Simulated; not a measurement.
# LiBC4N4, r2SCAN: a self-consistent calculation at fixed positions

Program: an electronic-structure code (development build), plane waves with its own PAW datasets. The cell is strained, with displaced atoms. It was generated, and needn't be a real material.

## Input

Lengths are in Å, energies in eV and positions fractional. Keys for the starting density, mixing and convergence are left out.

```yaml
crystal:
  lattice:
    - [5.536153, -0.04765, -0.170702]
    - [-0.04765, 5.264884, -0.027351]
    - [-0.170702, -0.027351, 5.475009]
  atoms:
    - { symbol: Li, position: [0.501344, 0.513605, 0.50659] }
    - { symbol: B, position: [0.000684, 0.999509, 0.00863] }
    - { symbol: C, position: [0.836048, 0.163565, 0.154857] }
    - { symbol: C, position: [0.168847, 0.162741, 0.832083] }
    - { symbol: C, position: [0.169245, 0.83283, 0.162942] }
    - { symbol: C, position: [0.833588, 0.843001, 0.837064] }
    - { symbol: "N", position: [0.71935, 0.289973, 0.28488] }
    - { symbol: "N", position: [0.282199, 0.284584, 0.706074] }
    - { symbol: "N", position: [0.288886, 0.708201, 0.292681] }
    - { symbol: "N", position: [0.712025, 0.70731, 0.720163] }
kpoints:
  mp_grid: { grid: [3, 4, 4], shift: [0.0, 0.5, 0.5] }
magnetization:
  spin_polarized: false
scf:
  occupations: { method: fermi_dirac, width: 0.0765 }
  lower_state_search: "off"
hamiltonian:
  pseudopotentials: { kind: paw }
  xc: r2scan
basis:
  ecutwfc: 500
```

## Result

- Free energy: -2907.4101 eV per cell, -290.7410 eV per atom (its zero depends on the PAW datasets)
- Energy extrapolated to zero smearing: -2907.4101 eV per cell
- Valence electrons: 42
- k-points at the start of the run: 24
- Spin: not polarised

Electrons near each atom are the smooth valence density's integral over a sphere (radii in Å: Li 1.40, B 1.15, C 1.06, N 1.02). The spheres may overlap, only waves up to 11 Å⁻¹ are summed, and the values aren't ionic charges.

| Atom | Electrons |
|---|---|
| Li 1 | 3.53 |
| B 2 | 4.26 |
| C 3 | 4.66 |
| C 4 | 4.73 |
| C 5 | 4.81 |
| C 6 | 4.91 |
| N 7 | 5.18 |
| N 8 | 5.31 |
| N 9 | 5.31 |
| N 10 | 5.37 |

Long-wave Fourier components of the smooth valence density, as its integral over the cell times exp(-iG·r), in electrons:

| h k l | d, Å | Re | Im |
|---|---|---|---|
| 1 0 0 | 5.527 | 2.47 | -0.06 |
| 0 0 1 | 5.467 | 2.47 | 0.15 |
| 0 1 0 | 5.264 | 2.16 | 0.11 |
| 1 0 -1 | 4.013 | 7.84 | 0.82 |
| 1 -1 0 | 3.847 | 7.65 | 0.45 |
| 0 1 -1 | 3.813 | 7.73 | -0.17 |
| 1 1 0 | 3.778 | 7.57 | -0.63 |
| 1 0 1 | 3.772 | 7.49 | 0.44 |
| 0 1 1 | 3.771 | 7.83 | 0.05 |
| 1 -1 -1 | 3.200 | 0.46 | -19.3 |
| 1 1 -1 | 3.184 | 0.68 | 19.2 |
| 1 -1 1 | 3.095 | 0.77 | 18.5 |
| 1 1 1 | 3.037 | 0.84 | -18.0 |
| 2 0 0 | 2.764 | -12.3 | 0.16 |

This state isn't known to be the ground state.
